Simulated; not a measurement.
# B2Os3Y, r2SCAN: a self-consistent calculation at fixed positions

Program: an electronic-structure code (development build), plane waves with its own PAW datasets. The cell is a crystal's, with a point defect. It was generated, and needn't be a real material.

## Input

Lengths are in Å, energies in eV and positions fractional. Keys for the starting density, mixing and convergence are left out.

```yaml
crystal:
  lattice:
    - [2.75894, 4.737948, -0.080838]
    - [-2.867568, 4.800665, -0.018296]
    - [-0.033542, -0.030695, 3.034831]
  atoms:
    - { symbol: B, position: [0.312201, 0.327236, 0.997078] }
    - { symbol: B, position: [0.66136, 0.676668, 0.982827] }
    - { symbol: Os, position: [0.495824, 0.506942, 0.497425] }
    - { symbol: Os, position: [0.515005, 0.998163, 0.491531] }
    - { symbol: Os, position: [0.998713, 0.49226, 0.503801] }
    - { symbol: "Y", position: [0.002381, 0.986369, 0.019293] }
kpoints:
  mp_grid: { grid: [4, 4, 6], shift: [0.5, 0.5, 0.0] }
magnetization:
  spin_polarized: false
scf:
  occupations: { method: gaussian, width: 0.0213 }
  lower_state_search: "off"
hamiltonian:
  pseudopotentials: { kind: paw }
  xc: r2scan
basis:
  ecutwfc: 500
```

## Result

- Free energy: -38367.7781 eV per cell, -6394.6297 eV per atom (its zero depends on the PAW datasets)
- Energy extrapolated to zero smearing: -38367.7778 eV per cell
- Valence electrons: 65
- k-points at the start of the run: 48
- Spin: not polarised

Electrons near each atom are the smooth valence density's integral over a sphere (radii in Å: B 1.15, Os 1.40, Y 1.40). The spheres may overlap, only waves up to 11 Å⁻¹ are summed, and the values aren't ionic charges.

| Atom | Electrons |
|---|---|
| B 1 | 3.26 |
| B 2 | 3.30 |
| Os 3 | 15.12 |
| Os 4 | 15.20 |
| Os 5 | 15.24 |
| Y 6 | 8.95 |

Long-wave Fourier components of the smooth valence density, as its integral over the cell times exp(-iG·r), in electrons:

| h k l | d, Å | Re | Im |
|---|---|---|---|
| 0 1 0 | 4.894 | -6.83 | 0.81 |
| 1 0 0 | 4.797 | -6.72 | 0.68 |
| 1 1 0 | 4.768 | -7.28 | 0.49 |
| 0 0 1 | 3.034 | -19.5 | -0.88 |
| 1 -1 0 | 2.812 | -1.41 | 1.62 |
| 1 2 0 | 2.795 | -1.52 | 2.92 |
| 2 1 0 | 2.740 | -1.60 | -1.38 |
| 1 0 -1 | 2.599 | 11.1 | -0.86 |
| 0 1 1 | 2.589 | 10.9 | -0.75 |
| 1 1 -1 | 2.584 | 10.5 | 0.66 |
| 0 1 -1 | 2.568 | 10.9 | 1.38 |
| 1 1 1 | 2.536 | 10.6 | -0.35 |
| 1 0 1 | 2.530 | 10.5 | -0.60 |
| 0 2 0 | 2.447 | 24.0 | 0.94 |

This state isn't known to be the ground state.
